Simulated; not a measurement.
# PrCuGa3, PBE: a self-consistent calculation at fixed positions

Program: an electronic-structure code (development build), plane waves with its own PAW datasets. The cell matches entry 4344613 of the Crystallography Open Database, at 1.011 times its volume per atom.

## Input

Lengths are in Å, energies in eV and positions fractional. Keys for the starting density, mixing and convergence are left out.

```yaml
crystal:
  lattice:
    - [0.0, 4.22421, 0.0]
    - [4.22421, 0.0, 0.0]
    - [2.112105, 2.112105, -5.2632]
  atoms:
    - { symbol: Pr, position: [0.1486, 0.1486, 0.7028] }
    - { symbol: Cu, position: [0.51808, 0.51808, 0.96384] }
    - { symbol: Ga, position: [0.89842, 0.39842, 0.20316] }
    - { symbol: Ga, position: [0.39842, 0.89842, 0.20316] }
    - { symbol: Ga, position: [0.7444, 0.7444, 0.5112] }
kpoints:
  mp_grid: { grid: [5, 5, 4], shift: [0.0, 0.0, 0.5] }
magnetization:
  spin_polarized: false
scf:
  occupations: { method: fermi_dirac }
  lower_state_search: "off"
hamiltonian:
  pseudopotentials: { kind: paw }
  xc: pbe
basis:
  ecutwfc: 420
```

## Result

- Free energy: -24910.8244 eV per cell, -4982.1649 eV per atom (its zero depends on the PAW datasets)
- Energy extrapolated to zero smearing: -24910.5833 eV per cell
- Valence electrons: 71
- k-points at the start of the run: 30
- Spin: not polarised

Electrons near each atom are the smooth valence density's integral over a sphere (radii in Å: Pr 1.40, Cu 1.40, Ga 1.40). The spheres may overlap, only waves up to 11 Å⁻¹ are summed, and the values aren't ionic charges.

| Atom | Electrons |
|---|---|
| Pr 1 | 10.37 |
| Cu 2 | 18.82 |
| Ga 3 | 12.14 |
| Ga 4 | 12.14 |
| Ga 5 | 12.30 |

Long-wave Fourier components of the smooth valence density, as its integral over the cell times exp(-iG·r), in electrons:

| h k l | d, Å | Re | Im |
|---|---|---|---|
| 0 0 1 | 5.263 | 9.30 | -7.83 |
| 0 1 0 | 3.920 | -11.9 | 6.02 |
| 0 1 1 | 3.920 | -11.9 | -6.02 |
| 1 0 0 | 3.920 | -11.9 | 6.02 |
| 1 0 1 | 3.920 | -11.9 | -6.02 |
| 1 1 1 | 2.987 | 10.9 | 0.00 |
| 1 -1 0 | 2.987 | 10.9 | 0.00 |
| 0 1 2 | 2.699 | -16.6 | 5.47 |
| 0 1 -1 | 2.699 | -16.6 | -5.47 |
| 1 0 2 | 2.699 | -16.6 | 5.47 |
| 1 0 -1 | 2.699 | -16.6 | -5.47 |
| 0 0 2 | 2.632 | 2.91 | -7.05 |
| 1 1 0 | 2.598 | -1.28 | -23.8 |
| 1 1 2 | 2.598 | -1.28 | 23.8 |

This state isn't known to be the ground state.
